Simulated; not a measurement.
# Y4Ir8, PBE: a self-consistent calculation at fixed positions

Program: an electronic-structure code (development build), plane waves with its own PAW datasets. The cell is strained, with displaced atoms. It was generated, and needn't be a real material.

## Input

Lengths are in Å, energies in eV and positions fractional. Keys for the starting density, mixing and convergence are left out.

```yaml
crystal:
  lattice:
    - [-3.82079, 0.184746, 3.77593]
    - [3.756506, -0.04691, 3.711646]
    - [-0.231655, 7.711114, 0.137836]
  atoms:
    - { symbol: "Y", position: [0.001271, 0.009722, 0.001526] }
    - { symbol: "Y", position: [0.477486, 0.500275, 0.499609] }
    - { symbol: "Y", position: [0.008101, 0.494271, 0.23099] }
    - { symbol: "Y", position: [0.480914, 0.998679, 0.756644] }
    - { symbol: Ir, position: [0.993103, 0.255681, 0.63332] }
    - { symbol: Ir, position: [0.500482, 0.757745, 0.135575] }
    - { symbol: Ir, position: [0.259338, 0.500856, 0.870674] }
    - { symbol: Ir, position: [0.760431, 0.997891, 0.391052] }
    - { symbol: Ir, position: [0.266695, 0.011409, 0.378004] }
    - { symbol: Ir, position: [0.745973, 0.515611, 0.869691] }
    - { symbol: Ir, position: [0.005682, 0.759703, 0.618964] }
    - { symbol: Ir, position: [0.49775, 0.25666, 0.136326] }
kpoints:
  mp_grid: { grid: [4, 4, 3], shift: [0.5, 0.0, 0.5] }
magnetization:
  spin_polarized: false
scf:
  occupations: { method: fermi_dirac }
  lower_state_search: "off"
hamiltonian:
  pseudopotentials: { kind: paw }
  xc: pbe
basis:
  ecutwfc: 420
```

## Result

- Free energy: -110886.0075 eV per cell, -9240.5006 eV per atom (its zero depends on the PAW datasets)
- Energy extrapolated to zero smearing: -110885.8684 eV per cell
- Valence electrons: 180
- k-points at the start of the run: 24
- Spin: not polarised

Electrons near each atom are the smooth valence density's integral over a sphere (radii in Å: Y 1.40, Ir 1.40). The spheres may overlap, only waves up to 11 Å⁻¹ are summed, and the values aren't ionic charges.

| Atom | Electrons |
|---|---|
| Y 1 | 8.95 |
| Y 2 | 8.99 |
| Y 3 | 8.96 |
| Y 4 | 8.97 |
| Ir 5 | 16.14 |
| Ir 6 | 16.12 |
| Ir 7 | 16.08 |
| Ir 8 | 16.06 |
| Ir 9 | 16.20 |
| Ir 10 | 16.11 |
| Ir 11 | 16.13 |
| Ir 12 | 16.12 |

Long-wave Fourier components of the smooth valence density, as its integral over the cell times exp(-iG·r), in electrons:

| h k l | d, Å | Re | Im |
|---|---|---|---|
| 0 0 1 | 7.697 | -1.78 | 0.66 |
| 1 0 0 | 5.362 | -1.68 | -2.68 |
| 0 1 0 | 5.280 | 0.44 | -0.11 |
| 1 0 1 | 4.547 | -21.4 | 23.5 |
| 0 1 -1 | 4.389 | -22.3 | 21.6 |
| 0 1 1 | 4.320 | -24.3 | -21.1 |
| 1 0 -1 | 4.266 | -19.8 | -22.9 |
| 0 0 2 | 3.848 | -2.04 | -1.08 |
| 1 -1 0 | 3.783 | 2.15 | 1.20 |
| 1 1 0 | 3.742 | -0.65 | -0.08 |
| 1 -1 1 | 3.479 | 0.24 | 0.27 |
| 1 1 1 | 3.413 | 0.04 | -0.81 |
| 1 1 -1 | 3.319 | -2.15 | -4.40 |
| 1 -1 -1 | 3.317 | 0.68 | -0.67 |

This state isn't known to be the ground state.
